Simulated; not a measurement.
# Ge12Li3Fe18, PBE: a self-consistent calculation at fixed positions

Program: an electronic-structure code (development build), plane waves with its own PAW datasets. The cell is a slab in vacuum. It was generated, and needn't be a real material.

## Input

Lengths are in Å, energies in eV and positions fractional. Keys for the starting density, mixing and convergence are left out.

```yaml
crystal:
  lattice:
    - [5.178608, 0.0, 0.0]
    - [-2.525944, 4.489749, 0.0]
    - [0.0, 0.0, 28.79358]
  atoms:
    - { symbol: Ge, position: [0.060278, 0.937527, 0.198471] }
    - { symbol: Ge, position: [0.795825, 0.264946, 0.427248] }
    - { symbol: Ge, position: [0.483238, 0.591187, 0.659094] }
    - { symbol: Ge, position: [0.424133, 0.615563, 0.197498] }
    - { symbol: Ge, position: [0.104631, 0.941731, 0.430727] }
    - { symbol: Ge, position: [0.848754, 0.282344, 0.659781] }
    - { symbol: Li, position: [0.728294, 0.224069, 0.198976] }
    - { symbol: Li, position: [0.481263, 0.635999, 0.428674] }
    - { symbol: Li, position: [0.121154, 0.915448, 0.662836] }
    - { symbol: Fe, position: [0.559985, 0.454342, 0.034609] }
    - { symbol: Fe, position: [0.242233, 0.741245, 0.266065] }
    - { symbol: Fe, position: [0.970787, 0.112345, 0.503644] }
    - { symbol: Fe, position: [0.525247, 0.916376, 0.03271] }
    - { symbol: Fe, position: [0.255774, 0.265392, 0.263906] }
    - { symbol: Fe, position: [0.933334, 0.579359, 0.5017] }
    - { symbol: Fe, position: [0.071695, 0.457344, 0.038232] }
    - { symbol: Fe, position: [0.74183, 0.766676, 0.269639] }
    - { symbol: Fe, position: [0.469885, 0.096964, 0.50202] }
    - { symbol: Fe, position: [0.247024, 0.785759, 0.124194] }
    - { symbol: Fe, position: [0.92421, 0.128508, 0.353495] }
    - { symbol: Fe, position: [0.645585, 0.411219, 0.582988] }
    - { symbol: Fe, position: [0.720976, 0.805977, 0.120746] }
    - { symbol: Fe, position: [0.444492, 0.110754, 0.353843] }
    - { symbol: Fe, position: [0.158599, 0.456496, 0.590234] }
    - { symbol: Fe, position: [0.277514, 0.295753, 0.124919] }
    - { symbol: Fe, position: [0.932368, 0.604353, 0.358623] }
    - { symbol: Fe, position: [0.648393, 0.939509, 0.587701] }
    - { symbol: Ge, position: [0.08444, 0.954879, 0.049721] }
    - { symbol: Ge, position: [0.754738, 0.308095, 0.283703] }
    - { symbol: Ge, position: [0.500556, 0.612878, 0.513159] }
    - { symbol: Ge, position: [0.694031, 0.241308, 0.108093] }
    - { symbol: Ge, position: [0.395995, 0.575924, 0.339957] }
    - { symbol: Ge, position: [0.143412, 0.915524, 0.571956] }
kpoints:
  mp_grid: { grid: [4, 4, 1], shift: [0.5, 0.5, 0.0] }
magnetization:
  spin_polarized: false
scf:
  occupations: { method: fermi_dirac, width: 0.0161 }
  lower_state_search: "off"
hamiltonian:
  pseudopotentials: { kind: paw }
  xc: pbe
basis:
  ecutwfc: 420
```

## Result

- Free energy: -132792.4939 eV per cell, -4024.0150 eV per atom (its zero depends on the PAW datasets)
- Energy extrapolated to zero smearing: -132792.4549 eV per cell
- Valence electrons: 465
- k-points at the start of the run: 8
- Spin: not polarised

Electrons near each atom are the smooth valence density's integral over a sphere (radii in Å: Ge 1.40, Li 1.40, Fe 1.40). The spheres may overlap, only waves up to 11 Å⁻¹ are summed, and the values aren't ionic charges.

| Atom | Electrons |
|---|---|
| Ge 1 | 13.04 |
| Ge 2 | 13.03 |
| Ge 3 | 12.81 |
| Ge 4 | 13.11 |
| Ge 5 | 12.94 |
| Ge 6 | 12.81 |
| Li 7 | 2.78 |
| Li 8 | 2.75 |
| Li 9 | 2.50 |
| Fe 10 | 15.50 |
| Fe 11 | 15.84 |
| Fe 12 | 15.80 |
| Fe 13 | 15.55 |
| Fe 14 | 15.84 |
| Fe 15 | 15.86 |
| Fe 16 | 15.54 |
| Fe 17 | 15.83 |
| Fe 18 | 15.82 |
| Fe 19 | 15.77 |
| Fe 20 | 15.80 |
| Fe 21 | 15.79 |
| Fe 22 | 15.76 |
| Fe 23 | 15.75 |
| Fe 24 | 15.82 |
| Fe 25 | 15.75 |
| Fe 26 | 15.81 |
| Fe 27 | 15.78 |
| Ge 28 | 13.06 |
| Ge 29 | 13.20 |
| Ge 30 | 13.16 |
| Ge 31 | 13.19 |
| Ge 32 | 13.13 |
| Ge 33 | 13.14 |

Long-wave Fourier components of the smooth valence density, as its integral over the cell times exp(-iG·r), in electrons:

| h k l | d, Å | Re | Im |
|---|---|---|---|
| 0 0 1 | 28.794 | -89.3 | -151 |
| 0 0 2 | 14.397 | 54.6 | -93.9 |
| 0 0 3 | 9.598 | 23.5 | 5.83 |
| 0 0 4 | 7.198 | -11.0 | -92.4 |
| 0 0 5 | 5.759 | -25.1 | -18.9 |
| 0 0 6 | 4.799 | 10.7 | -12.9 |
| 1 0 0 | 4.513 | -3.88 | 0.60 |
| 0 1 0 | 4.490 | -5.64 | -0.43 |
| 1 0 1 | 4.459 | -39.1 | -28.4 |
| 1 0 -1 | 4.459 | -0.66 | -18.2 |
| 1 -1 0 | 4.459 | -2.90 | 7.09 |
| 0 1 1 | 4.436 | 11.8 | 5.68 |
| 0 1 -1 | 4.436 | -11.0 | 32.8 |
| 1 -1 1 | 4.406 | 3.36 | -4.46 |

This state isn't known to be the ground state.
